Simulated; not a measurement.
# Zn4As6Br2, a composed functional: a self-consistent calculation at fixed positions

Program: an electronic-structure code (development build), plane waves with its own PAW datasets. The cell is a known structure type with other elements put in, at an estimated volume. It was generated, and needn't be a real material.

## Input

Lengths are in Å, energies in eV and positions fractional. Keys for the starting density, mixing and convergence are left out.

```yaml
crystal:
  lattice:
    - [3.968202, 4.505533, 0.0]
    - [3.968202, -4.505533, 0.0]
    - [1.49899, 0.0, -7.501722]
  atoms:
    - { symbol: Zn, position: [0.153, 0.847, 0.0] }
    - { symbol: Zn, position: [0.847, 0.153, 0.5] }
    - { symbol: Zn, position: [0.644, 0.36, 0.914] }
    - { symbol: Zn, position: [0.36, 0.644, 0.414] }
    - { symbol: As, position: [0.168, 0.074, 0.683] }
    - { symbol: As, position: [0.074, 0.168, 0.183] }
    - { symbol: As, position: [0.032, 0.452, 0.961] }
    - { symbol: As, position: [0.452, 0.032, 0.461] }
    - { symbol: As, position: [0.417, 0.323, 0.243] }
    - { symbol: As, position: [0.323, 0.417, 0.743] }
    - { symbol: Br, position: [0.623, 0.883, 0.96] }
    - { symbol: Br, position: [0.883, 0.623, 0.46] }
kpoints:
  mp_grid: { grid: [3, 3, 3], shift: [0.5, 0.5, 0.5] }
magnetization:
  spin_polarized: false
scf:
  occupations: { method: cold, width: 0.0172 }
  lower_state_search: "off"
hamiltonian:
  pseudopotentials: { kind: paw }
  xc:
    exchange: { pbe: { weight: 1.0, kappa: 1.297, mu: 0.1208 } }
    correlation: { pbe: { weight: 1.0, beta: 0.0446 } }
basis:
  ecutwfc: 420
```

## Result

- Free energy: -47483.5080 eV per cell, -3956.9590 eV per atom (its zero depends on the PAW datasets)
- Energy extrapolated to zero smearing: -47483.5080 eV per cell
- Valence electrons: 152
- k-points at the start of the run: 10
- Spin: not polarised

Electrons near each atom are the smooth valence density's integral over a sphere (radii in Å: Zn 1.40, As 1.40, Br 1.40). The spheres may overlap, only waves up to 11 Å⁻¹ are summed, and the values aren't ionic charges.

| Atom | Electrons |
|---|---|
| Zn 1 | 11.13 |
| Zn 2 | 11.13 |
| Zn 3 | 11.16 |
| Zn 4 | 11.16 |
| As 5 | 14.32 |
| As 6 | 14.32 |
| As 7 | 14.36 |
| As 8 | 14.36 |
| As 9 | 14.33 |
| As 10 | 14.33 |
| Br 11 | 6.03 |
| Br 12 | 6.03 |

Long-wave Fourier components of the smooth valence density, as its integral over the cell times exp(-iG·r), in electrons:

| h k l | d, Å | Re | Im |
|---|---|---|---|
| 0 1 0 | 5.890 | 0.32 | -34.7 |
| 1 0 0 | 5.890 | 0.32 | -34.7 |
| 0 1 1 | 5.007 | -20.0 | -5.56 |
| 1 0 1 | 5.007 | 20.0 | 5.56 |
| 1 -1 0 | 4.505 | 7.64 | 0.00 |
| 0 1 -1 | 4.331 | -16.8 | 4.23 |
| 1 0 -1 | 4.331 | 16.8 | -4.23 |
| 1 1 0 | 3.891 | 6.26 | -2.47 |
| 1 -1 1 | 3.862 | 3.67 | -10.3 |
| 1 -1 -1 | 3.862 | -3.67 | -10.3 |
| 0 0 2 | 3.751 | 16.6 | 12.0 |
| 0 1 2 | 3.401 | -2.46 | 4.36 |
| 1 0 2 | 3.401 | -2.46 | 4.36 |
| 1 1 2 | 3.011 | -9.35 | -6.37 |

This state isn't known to be the ground state.
